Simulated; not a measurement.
# Ta2Sr2Tl4, a composed functional: a self-consistent calculation at fixed positions

Program: an electronic-structure code (development build), plane waves with its own PAW datasets. The cell is a known structure type with other elements put in, then strained and with its atoms displaced. It was generated, and needn't be a real material.

## Input

Lengths are in Å, energies in eV and positions fractional. Keys for the starting density, mixing and convergence are left out.

```yaml
crystal:
  lattice:
    - [-0.0217, 4.693727, -0.069905]
    - [4.612874, -0.0217, 0.000207]
    - [2.295063, 2.51253, -11.820267]
  atoms:
    - { symbol: Ta, position: [0.761855, 0.246899, 0.49563] }
    - { symbol: Ta, position: [0.237859, 0.760506, 0.500777] }
    - { symbol: Sr, position: [0.106705, 0.096703, 0.786449] }
    - { symbol: Sr, position: [0.867352, 0.89076, 0.232491] }
    - { symbol: Tl, position: [0.330777, 0.329318, 0.345952] }
    - { symbol: Tl, position: [0.645921, 0.674983, 0.652151] }
    - { symbol: Tl, position: [0.520182, 0.031238, 0.002029] }
    - { symbol: Tl, position: [0.997552, 0.50128, 0.998589] }
kpoints:
  mp_grid: { grid: [3, 3, 1], shift: [0, 0, 0] }
magnetization:
  spin_polarized: false
scf:
  occupations: { method: fermi_dirac }
hamiltonian:
  pseudopotentials: { kind: paw }
  xc:
    exchange: pbe
    correlation: pbe
    exx: { coeff: 0.398, omega: 0.116 }
basis:
  ecutwfc: 420
```

## Result

The hybrid ran on the mesh above. Its free energy and density were then corrected to a 4×4×2 mesh, by adding the change that a PBE run showed between the two meshes.

- Free energy: -72758.8737 eV per cell, -9094.8592 eV per atom (its zero depends on the PAW datasets)
- Valence electrons: 98
- k-points at the start of the run: 5
- Spin: not polarised

Electrons near each atom are the smooth valence density's integral over a sphere (radii in Å: Ta 1.40, Sr 1.40, Tl 1.40). The spheres may overlap, only waves up to 11 Å⁻¹ are summed, and the values aren't ionic charges.

| Atom | Electrons |
|---|---|
| Ta 1 | 10.74 |
| Ta 2 | 10.73 |
| Sr 3 | 7.96 |
| Sr 4 | 7.96 |
| Tl 5 | 11.48 |
| Tl 6 | 11.45 |
| Tl 7 | 11.27 |
| Tl 8 | 11.27 |

Long-wave Fourier components of the smooth valence density, as its integral over the cell times exp(-iG·r), in electrons:

| h k l | d, Å | Re | Im |
|---|---|---|---|
| 0 0 1 | 11.781 | -11.0 | -0.60 |
| 0 0 2 | 5.891 | 20.8 | 2.05 |
| 1 0 1 | 4.628 | 2.43 | 1.23 |
| 1 0 0 | 4.576 | 0.59 | 1.40 |
| 0 1 1 | 4.527 | -0.54 | -2.14 |
| 0 1 0 | 4.527 | 2.18 | -1.29 |
| 1 0 2 | 4.082 | 12.7 | 3.39 |
| 0 1 2 | 3.978 | 12.0 | -1.53 |
| 0 1 -1 | 3.977 | 11.5 | -2.33 |
| 1 0 -1 | 3.976 | 9.55 | 1.34 |
| 0 0 3 | 3.927 | 12.3 | 0.68 |
| 1 0 3 | 3.376 | -21.6 | 1.49 |
| 1 -1 0 | 3.305 | -3.85 | 0.71 |
| 0 1 3 | 3.297 | -20.8 | -0.67 |

This state isn't known to be the ground state.
